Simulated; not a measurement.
# Cs2Y2Cd2Se6, BLYP: a self-consistent calculation at fixed positions

Program: an electronic-structure code (development build), plane waves with its own PAW datasets. The cell is strained, with displaced atoms. It was generated, and needn't be a real material.

## Input

Lengths are in Å, energies in eV and positions fractional. Keys for the starting density, mixing and convergence are left out.

```yaml
crystal:
  lattice:
    - [4.324099, 0.095599, -0.015723]
    - [1.983656, -7.980561, 0.066689]
    - [0.041041, 0.104282, -11.042247]
  atoms:
    - { symbol: Cs, position: [0.74237, 0.514154, 0.752355] }
    - { symbol: Cs, position: [0.252425, 0.48805, 0.251265] }
    - { symbol: "Y", position: [0.004336, 0.001772, 0.998794] }
    - { symbol: "Y", position: [0.000961, 0.996717, 0.498469] }
    - { symbol: Cd, position: [0.45602, 0.090315, 0.749764] }
    - { symbol: Cd, position: [0.539775, 0.910187, 0.252173] }
    - { symbol: Se, position: [0.390784, 0.238519, 0.959541] }
    - { symbol: Se, position: [0.619647, 0.765506, 0.449445] }
    - { symbol: Se, position: [0.624188, 0.752963, 0.048055] }
    - { symbol: Se, position: [0.36788, 0.242816, 0.548901] }
    - { symbol: Se, position: [0.063216, 0.878569, 0.751096] }
    - { symbol: Se, position: [0.927327, 0.126436, 0.245838] }
kpoints:
  mp_grid: { grid: [4, 3, 2], shift: [0.0, 0.5, 0.5] }
magnetization:
  spin_polarized: false
scf:
  occupations: { method: cold, width: 0.1628 }
  lower_state_search: "off"
hamiltonian:
  pseudopotentials: { kind: paw }
  xc: blyp
basis:
  ecutwfc: 420
```

## Result

- Free energy: -68539.1481 eV per cell, -5711.5957 eV per atom (its zero depends on the PAW datasets)
- Energy extrapolated to zero smearing: -68539.1481 eV per cell
- Valence electrons: 176
- k-points at the start of the run: 12
- Spin: not polarised

Electrons near each atom are the smooth valence density's integral over a sphere (radii in Å: Cs 1.40, Y 1.40, Cd 1.40, Se 1.40). The spheres may overlap, only waves up to 11 Å⁻¹ are summed, and the values aren't ionic charges.

| Atom | Electrons |
|---|---|
| Cs 1 | 6.69 |
| Cs 2 | 6.70 |
| Y 3 | 8.74 |
| Y 4 | 8.74 |
| Cd 5 | 18.85 |
| Cd 6 | 18.87 |
| Se 7 | 15.10 |
| Se 8 | 15.14 |
| Se 9 | 15.08 |
| Se 10 | 15.09 |
| Se 11 | 15.11 |
| Se 12 | 15.09 |

Long-wave Fourier components of the smooth valence density, as its integral over the cell times exp(-iG·r), in electrons:

| h k l | d, Å | Re | Im |
|---|---|---|---|
| 0 0 1 | 11.041 | 0.61 | -0.89 |
| 0 1 0 | 8.021 | 60.8 | -0.23 |
| 0 1 -1 | 6.547 | -15.4 | -0.85 |
| 0 1 1 | 6.433 | 14.1 | -0.39 |
| 0 0 2 | 5.520 | -11.7 | -0.49 |
| 0 1 -2 | 4.587 | -16.3 | -1.28 |
| 0 1 2 | 4.509 | -21.2 | 0.24 |
| 1 0 0 | 4.219 | -31.2 | 0.25 |
| 1 1 0 | 4.127 | -30.5 | -0.08 |
| 0 2 0 | 4.011 | -14.3 | -0.10 |
| 1 0 1 | 3.956 | 19.2 | 2.25 |
| 1 0 -1 | 3.926 | -20.2 | 0.70 |
| 1 1 1 | 3.868 | -17.1 | 0.58 |
| 1 1 -1 | 3.863 | 20.7 | -0.17 |

This state isn't known to be the ground state.
